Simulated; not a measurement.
# IrPd3, PBE: a self-consistent calculation at fixed positions

Program: an electronic-structure code (development build), plane waves with its own PAW datasets. The cell is a known structure type with other elements put in, then strained and with its atoms displaced. It was generated, and needn't be a real material.

## Input

Lengths are in Å, energies in eV and positions fractional. Keys for the starting density, mixing and convergence are left out.

```yaml
crystal:
  lattice:
    - [3.759864, -0.002314, -0.001387]
    - [-0.002314, 3.744897, 0.04801]
    - [-0.001387, 0.04801, 3.683079]
  atoms:
    - { symbol: Ir, position: [0.977868, 0.021259, 0.070753] }
    - { symbol: Pd, position: [0.957295, 0.565619, 0.556846] }
    - { symbol: Pd, position: [0.54343, 0.030407, 0.457685] }
    - { symbol: Pd, position: [0.527875, 0.463997, 0.998428] }
kpoints:
  mp_grid: { grid: [5, 5, 5], shift: [0.5, 0.5, 0.5] }
magnetization:
  spin_polarized: false
scf:
  occupations: { method: fermi_dirac }
  lower_state_search: "off"
hamiltonian:
  pseudopotentials: { kind: paw }
  xc: pbe
basis:
  ecutwfc: 420
```

## Result

- Free energy: -32848.8446 eV per cell, -8212.2111 eV per atom (its zero depends on the PAW datasets)
- Energy extrapolated to zero smearing: -32848.7656 eV per cell
- Valence electrons: 71
- k-points at the start of the run: 63
- Spin: not polarised

Electrons near each atom are the smooth valence density's integral over a sphere (radii in Å: Ir 1.40, Pd 1.40). The spheres may overlap, only waves up to 11 Å⁻¹ are summed, and the values aren't ionic charges.

| Atom | Electrons |
|---|---|
| Ir 1 | 16.61 |
| Pd 2 | 18.00 |
| Pd 3 | 18.27 |
| Pd 4 | 18.04 |

Long-wave Fourier components of the smooth valence density, as its integral over the cell times exp(-iG·r), in electrons:

| h k l | d, Å | Re | Im |
|---|---|---|---|
| 1 0 0 | 3.760 | -1.43 | 11.2 |
| 0 1 0 | 3.744 | -0.48 | -1.76 |
| 0 0 1 | 3.682 | -1.40 | -3.78 |
| 0 1 1 | 2.660 | -5.78 | -15.3 |
| 1 -1 0 | 2.655 | -0.51 | -7.46 |
| 1 1 0 | 2.651 | -0.53 | 6.78 |
| 1 0 -1 | 2.632 | -2.50 | -4.72 |
| 1 0 1 | 2.630 | -1.98 | -0.02 |
| 0 1 -1 | 2.592 | -0.86 | 4.34 |
| 1 -1 -1 | 2.173 | 24.5 | 5.31 |
| 1 1 1 | 2.170 | 29.5 | -7.85 |
| 1 -1 1 | 2.134 | 29.4 | -0.12 |
| 1 1 -1 | 2.134 | 27.8 | -0.58 |
| 2 0 0 | 1.880 | 22.6 | -0.98 |

This state isn't known to be the ground state.
